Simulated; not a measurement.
# K2ScF6Na, r2SCAN: a self-consistent calculation at fixed positions

Program: an electronic-structure code (development build), plane waves with its own PAW datasets. The cell is strained, with displaced atoms. It was generated, and needn't be a real material.

## Input

Lengths are in Å, energies in eV and positions fractional. Keys for the starting density, mixing and convergence are left out.

```yaml
crystal:
  lattice:
    - [-0.084631, 4.228108, 4.208318]
    - [4.213386, -0.039099, 4.162786]
    - [4.271672, 4.240862, -0.097385]
  atoms:
    - { symbol: K, position: [0.252993, 0.246753, 0.255909] }
    - { symbol: K, position: [0.751361, 0.755548, 0.739608] }
    - { symbol: Sc, position: [0.997772, 0.003285, 0.997693] }
    - { symbol: F, position: [0.757569, 0.236546, 0.244583] }
    - { symbol: F, position: [0.239835, 0.763388, 0.233521] }
    - { symbol: F, position: [0.24201, 0.768432, 0.762769] }
    - { symbol: F, position: [0.767015, 0.222252, 0.779207] }
    - { symbol: F, position: [0.229247, 0.238229, 0.769921] }
    - { symbol: F, position: [0.763975, 0.774167, 0.231765] }
    - { symbol: Na, position: [0.496784, 0.512983, 0.500185] }
kpoints:
  mp_grid: { grid: [4, 4, 4], shift: [0.5, 0.0, 0.5] }
magnetization:
  spin_polarized: false
scf:
  occupations: { method: fermi_dirac, width: 0.0838 }
  lower_state_search: "off"
hamiltonian:
  pseudopotentials: { kind: paw }
  xc: r2scan
basis:
  ecutwfc: 500
```

## Result

- Free energy: -11590.9365 eV per cell, -1159.0937 eV per atom (its zero depends on the PAW datasets)
- Energy extrapolated to zero smearing: -11590.9365 eV per cell
- Valence electrons: 80
- k-points at the start of the run: 32
- Spin: not polarised

Electrons near each atom are the smooth valence density's integral over a sphere (radii in Å: K 1.40, Sc 1.40, F 0.96, Na 1.40). The spheres may overlap, only waves up to 11 Å⁻¹ are summed, and the values aren't ionic charges.

| Atom | Electrons |
|---|---|
| K 1 | 7.79 |
| K 2 | 7.79 |
| Sc 3 | 10.40 |
| F 4 | 6.74 |
| F 5 | 6.75 |
| F 6 | 6.75 |
| F 7 | 6.77 |
| F 8 | 6.76 |
| F 9 | 6.77 |
| Na 10 | 8.47 |

Long-wave Fourier components of the smooth valence density, as its integral over the cell times exp(-iG·r), in electrons:

| h k l | d, Å | Re | Im |
|---|---|---|---|
| 0 0 1 | 4.981 | 4.11 | -0.02 |
| 1 0 0 | 4.960 | 3.73 | -0.05 |
| 0 1 0 | 4.891 | 5.47 | 0.46 |
| 1 1 1 | 4.831 | 5.02 | 0.40 |
| 0 1 1 | 4.283 | 15.3 | -0.76 |
| 1 0 1 | 4.254 | 15.5 | 1.05 |
| 1 1 0 | 4.232 | 15.4 | 0.10 |
| 1 0 -1 | 3.062 | 12.4 | -0.51 |
| 1 -1 0 | 3.028 | 12.3 | 2.06 |
| 0 1 -1 | 3.019 | 12.7 | -1.45 |
| 1 1 2 | 3.008 | 12.4 | 0.75 |
| 2 1 1 | 2.982 | 12.2 | -0.32 |
| 1 2 1 | 2.961 | 12.2 | 0.39 |
| 1 -1 -1 | 2.604 | -1.05 | -0.55 |

This state isn't known to be the ground state.
